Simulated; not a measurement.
# PbVO3, a composed functional: a self-consistent calculation at fixed positions

Program: an electronic-structure code (development build), plane waves with its own PAW datasets. The cell matches entry 4004042 of the Crystallography Open Database, at 1.046 times its volume per atom.

## Input

Lengths are in Å, energies in eV and positions fractional. Keys for the starting density, mixing and convergence are left out.

```yaml
crystal:
  lattice:
    - [3.860724, 0.0, 0.0]
    - [0.0, 3.860724, 0.0]
    - [0.0, 0.0, 4.746651]
  atoms:
    - { symbol: Pb, position: [0.0, 0.0, 0.0] }
    - { symbol: V, position: [0.5, 0.5, 0.5668], spin: 2.0 }
    - { symbol: O, position: [0.5, 0.5, 0.2102] }
    - { symbol: O, position: [0.5, 0.0, 0.6889] }
    - { symbol: O, position: [0.0, 0.5, 0.6889] }
kpoints:
  mp_grid: { grid: [3, 3, 2], shift: [0, 0, 0] }
magnetization:
  spin_polarized: true
scf:
  occupations: { method: cold, width: 0.0203 }
hamiltonian:
  pseudopotentials: { kind: paw }
  xc: { exchange: pbe, correlation: pbe, exx: { coeff: 0.258 } }
basis:
  ecutwfc: 420
```

## Result

The hybrid ran on the mesh above. Its free energy and density were then corrected to a 5×5×4 mesh, by adding the change that a PBE run showed between the two meshes.

- Free energy: -16522.4590 eV per cell, -3304.4918 eV per atom (its zero depends on the PAW datasets)
- Valence electrons: 45
- k-points at the start of the run: 6
- Spin: collinear
- Total spin moment of the cell: about 1.0 μB

Electrons near each atom are the smooth valence density's integral over a sphere (radii in Å: Pb 1.40, V 1.40, O 0.95). The spheres may overlap, only waves up to 11 Å⁻¹ are summed, and the values aren't ionic charges. The spin moments are the program's own, from other spheres that don't overlap.

| Atom | Electrons | Spin moment, μB |
|---|---|---|
| Pb 1 | 11.84 | 0.00 |
| V 2 | 13.08 | 0.75 |
| O 3 | 5.69 | -0.09 |
| O 4 | 5.72 | 0.01 |
| O 5 | 5.72 | 0.01 |

Long-wave Fourier components of the smooth valence density, as its integral over the cell times exp(-iG·r), in electrons:

| h k l | d, Å | Re | Im |
|---|---|---|---|
| 0 0 1 | 4.747 | -1.84 | 9.00 |
| 0 1 0 | 3.861 | -5.24 | 0.00 |
| 1 0 0 | 3.861 | -5.24 | 0.00 |
| 0 1 1 | 2.995 | 13.8 | 1.03 |
| 0 1 -1 | 2.995 | 13.8 | -1.03 |
| 1 0 1 | 2.995 | 13.8 | 1.03 |
| 1 0 -1 | 2.995 | 13.8 | -1.03 |
| 1 1 0 | 2.730 | 10.0 | 0.00 |
| 1 -1 0 | 2.730 | 10.0 | 0.00 |
| 0 0 2 | 2.373 | 1.54 | -12.1 |
| 1 1 1 | 2.366 | 3.17 | -7.86 |
| 1 1 -1 | 2.366 | 3.17 | 7.86 |
| 1 -1 1 | 2.366 | 3.17 | -7.86 |
| 1 -1 -1 | 2.366 | 3.17 | 7.86 |

This state isn't known to be the ground state.
